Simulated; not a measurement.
# B6V4, a composed functional: a self-consistent calculation at fixed positions

Program: an electronic-structure code (development build), plane waves with its own PAW datasets. The cell matches entry 1510956 of the Crystallography Open Database, at 1.016 times its volume per atom.

## Input

Lengths are in Å, energies in eV and positions fractional. Keys for the starting density, mixing and convergence are left out.

```yaml
crystal:
  lattice:
    - [1.5383085, 9.26484114, 0.0]
    - [1.5383085, -9.26484114, 0.0]
    - [0.0, 0.0, -3.0002018]
  atoms:
    - { symbol: B, position: [0.02351, 0.97649, 0.75] }
    - { symbol: B, position: [0.97649, 0.02351, 0.25] }
    - { symbol: V, position: [0.42935, 0.57065, 0.75] }
    - { symbol: V, position: [0.57065, 0.42935, 0.25] }
    - { symbol: B, position: [0.11779, 0.88221, 0.75] }
    - { symbol: B, position: [0.88221, 0.11779, 0.25] }
    - { symbol: V, position: [0.70498, 0.29502, 0.75] }
    - { symbol: V, position: [0.29502, 0.70498, 0.25] }
    - { symbol: B, position: [0.83138, 0.16862, 0.75] }
    - { symbol: B, position: [0.16862, 0.83138, 0.25] }
kpoints:
  mp_grid: { grid: [6, 6, 6], shift: [0.5, 0.5, 0.0] }
magnetization:
  spin_polarized: false
scf:
  occupations: { method: fermi_dirac }
  lower_state_search: "off"
hamiltonian:
  pseudopotentials: { kind: paw }
  xc:
    exchange: { pbe: { weight: 1.0, kappa: 1.219, mu: 0.147 } }
    correlation: pbe
basis:
  ecutwfc: 420
```

## Result

- Free energy: -12492.5293 eV per cell, -1249.2529 eV per atom (its zero depends on the PAW datasets)
- Energy extrapolated to zero smearing: -12492.4567 eV per cell
- Valence electrons: 70
- k-points at the start of the run: 48
- Spin: not polarised

Electrons near each atom are the smooth valence density's integral over a sphere (radii in Å: B 1.15, V 1.40). The spheres may overlap, only waves up to 11 Å⁻¹ are summed, and the values aren't ionic charges.

| Atom | Electrons |
|---|---|
| B 1 | 3.48 |
| B 2 | 3.48 |
| V 3 | 12.79 |
| V 4 | 12.79 |
| B 5 | 3.48 |
| B 6 | 3.48 |
| V 7 | 12.78 |
| V 8 | 12.78 |
| B 9 | 3.31 |
| B 10 | 3.31 |

Long-wave Fourier components of the smooth valence density, as its integral over the cell times exp(-iG·r), in electrons:

| h k l | d, Å | Re | Im |
|---|---|---|---|
| 1 -1 0 | 9.265 | -2.38 | 0.00 |
| 2 -2 0 | 4.632 | 2.09 | 0.00 |
| 3 -3 0 | 3.088 | -8.97 | 0.00 |
| 0 1 0 | 3.035 | -13.6 | 0.00 |
| 1 0 0 | 3.035 | -13.6 | 0.00 |
| 1 -1 1 | 2.854 | -2.69 | 0.00 |
| 1 -1 -1 | 2.854 | 2.69 | 0.00 |
| 1 -2 0 | 2.754 | 6.33 | 0.00 |
| 2 -1 0 | 2.754 | 6.33 | 0.00 |
| 2 -2 1 | 2.518 | -23.8 | 0.00 |
| 2 -2 -1 | 2.518 | 23.8 | 0.00 |
| 2 -3 0 | 2.367 | -4.39 | 0.00 |
| 3 -2 0 | 2.367 | -4.39 | 0.00 |
| 4 -4 0 | 2.316 | -19.4 | 0.00 |

This state isn't known to be the ground state.
